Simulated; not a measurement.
# Cl7Br3Ag2, a composed functional: a self-consistent calculation at fixed positions

Program: an electronic-structure code (development build), plane waves with its own PAW datasets. The cell is a crystal's, with a point defect. It was generated, and needn't be a real material.

## Input

Lengths are in Å, energies in eV and positions fractional. Keys for the starting density, mixing and convergence are left out.

```yaml
crystal:
  lattice:
    - [0.008953, 6.53726, -0.018481]
    - [6.333522, 0.008953, -0.131061]
    - [3.31788, 3.293786, -6.953479]
  atoms:
    - { symbol: Cl, position: [0.174364, 0.250945, 0.909994] }
    - { symbol: Br, position: [0.76272, 0.919418, 0.40448] }
    - { symbol: Cl, position: [0.445318, 0.858802, 0.896855] }
    - { symbol: Cl, position: [0.349424, 0.681099, 0.400878] }
    - { symbol: Cl, position: [0.819734, 0.764078, 0.090787] }
    - { symbol: Cl, position: [0.263665, 0.076843, 0.593165] }
    - { symbol: Cl, position: [0.585296, 0.155622, 0.101555] }
    - { symbol: Cl, position: [0.669988, 0.316414, 0.602446] }
    - { symbol: Ag, position: [0.130418, 0.39539, 0.240191] }
    - { symbol: Ag, position: [0.878785, 0.631843, 0.753321] }
    - { symbol: Br, position: [0.397158, 0.130448, 0.754625] }
    - { symbol: Br, position: [0.617615, 0.881279, 0.253646] }
kpoints:
  mp_grid: { grid: [3, 3, 3], shift: [0.5, 0.5, 0.5] }
magnetization:
  spin_polarized: false
scf:
  occupations: { method: cold, width: 0.0314 }
  lower_state_search: "off"
hamiltonian:
  pseudopotentials: { kind: paw }
  xc: { exchange: r2scan, correlation: pbe }
total_charge: -1
basis:
  ecutwfc: 500
```

## Result

- Free energy: -31126.5978 eV per cell, -2593.8832 eV per atom (its zero depends on the PAW datasets)
- Energy extrapolated to zero smearing: -31126.5978 eV per cell
- Valence electrons: 109
- k-points at the start of the run: 14
- Spin: not polarised

Electrons near each atom are the smooth valence density's integral over a sphere (radii in Å: Cl 1.28, Br 1.40, Ag 1.40). The spheres may overlap, only waves up to 11 Å⁻¹ are summed, and the values aren't ionic charges.

| Atom | Electrons |
|---|---|
| Cl 1 | 6.65 |
| Br 2 | 6.72 |
| Cl 3 | 6.87 |
| Cl 4 | 6.82 |
| Cl 5 | 6.72 |
| Cl 6 | 6.58 |
| Cl 7 | 6.88 |
| Cl 8 | 6.84 |
| Ag 9 | 17.90 |
| Ag 10 | 17.90 |
| Br 11 | 8.93 |
| Br 12 | 9.21 |

Long-wave Fourier components of the smooth valence density, as its integral over the cell times exp(-iG·r), in electrons:

| h k l | d, Å | Re | Im |
|---|---|---|---|
| 0 0 1 | 6.874 | 1.69 | 0.26 |
| 1 0 1 | 5.917 | -6.19 | 0.25 |
| 1 0 0 | 5.891 | 4.31 | 0.77 |
| 0 1 1 | 5.843 | -5.14 | 0.94 |
| 0 1 0 | 5.660 | -4.91 | 1.37 |
| 1 1 1 | 4.553 | -1.45 | -0.08 |
| 1 -1 0 | 4.541 | -2.52 | 0.47 |
| 1 1 2 | 3.857 | 40.5 | -4.02 |
| 1 -1 -1 | 3.836 | -39.7 | 0.71 |
| 0 1 2 | 3.788 | 7.86 | -1.18 |
| 1 0 2 | 3.763 | -8.03 | -1.07 |
| 1 -1 1 | 3.744 | 41.6 | 2.57 |
| 1 0 -1 | 3.742 | 10.7 | 0.45 |
| 1 1 0 | 3.738 | -41.0 | 3.64 |

This state isn't known to be the ground state.
